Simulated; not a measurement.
# Bi2Hf2Cs2, PBE: a self-consistent calculation at fixed positions

Program: an electronic-structure code (development build), plane waves with its own PAW datasets. The cell is a known structure type with other elements put in, at an estimated volume. It was generated, and needn't be a real material.

## Input

Lengths are in Å, energies in eV and positions fractional. Keys for the starting density, mixing and convergence are left out.

```yaml
crystal:
  lattice:
    - [4.298053, 0.0, 0.0]
    - [0.0, 4.298053, 0.0]
    - [0.0, 0.0, 9.453336]
  atoms:
    - { symbol: Bi, position: [0.0, 0.0, 0.0] }
    - { symbol: Bi, position: [0.5, 0.5, 0.0] }
    - { symbol: Hf, position: [0.0, 0.5, 0.275] }
    - { symbol: Hf, position: [0.5, 0.0, 0.725] }
    - { symbol: Cs, position: [0.0, 0.5, 0.617] }
    - { symbol: Cs, position: [0.5, 0.0, 0.383] }
kpoints:
  mp_grid: { grid: [4, 4, 2], shift: [0.0, 0.0, 0.0] }
magnetization:
  spin_polarized: false
scf:
  occupations: { method: fermi_dirac }
  lower_state_search: "off"
hamiltonian:
  pseudopotentials: { kind: paw }
  xc: pbe
basis:
  ecutwfc: 420
```

## Result

- Free energy: -67568.5852 eV per cell, -11261.4309 eV per atom (its zero depends on the PAW datasets)
- Energy extrapolated to zero smearing: -67568.4276 eV per cell
- Valence electrons: 100
- k-points at the start of the run: 12
- Spin: not polarised

Electrons near each atom are the smooth valence density's integral over a sphere (radii in Å: Bi 1.40, Hf 1.40, Cs 1.40). The spheres may overlap, only waves up to 11 Å⁻¹ are summed, and the values aren't ionic charges.

| Atom | Electrons |
|---|---|
| Bi 1 | 12.93 |
| Bi 2 | 12.93 |
| Hf 3 | 23.87 |
| Hf 4 | 23.87 |
| Cs 5 | 6.80 |
| Cs 6 | 6.80 |

Long-wave Fourier components of the smooth valence density, as its integral over the cell times exp(-iG·r), in electrons:

| h k l | d, Å | Re | Im |
|---|---|---|---|
| 0 0 1 | 9.453 | 8.32 | 0.00 |
| 0 0 2 | 4.727 | -17.5 | 0.00 |
| 0 1 1 | 3.913 | 0.00 | 33.6 |
| 0 1 -1 | 3.913 | 0.00 | -33.6 |
| 1 0 1 | 3.913 | 0.00 | -33.6 |
| 1 0 -1 | 3.913 | 0.00 | 33.6 |
| 0 1 2 | 3.180 | 0.00 | -4.62 |
| 0 1 -2 | 3.180 | 0.00 | 4.62 |
| 1 0 2 | 3.180 | 0.00 | 4.62 |
| 1 0 -2 | 3.180 | 0.00 | -4.62 |
| 0 0 3 | 3.151 | 36.6 | 0.00 |
| 1 1 0 | 3.039 | -24.7 | 0.00 |
| 1 -1 0 | 3.039 | -24.7 | 0.00 |
| 1 1 1 | 2.893 | 24.4 | 0.00 |

This state isn't known to be the ground state.
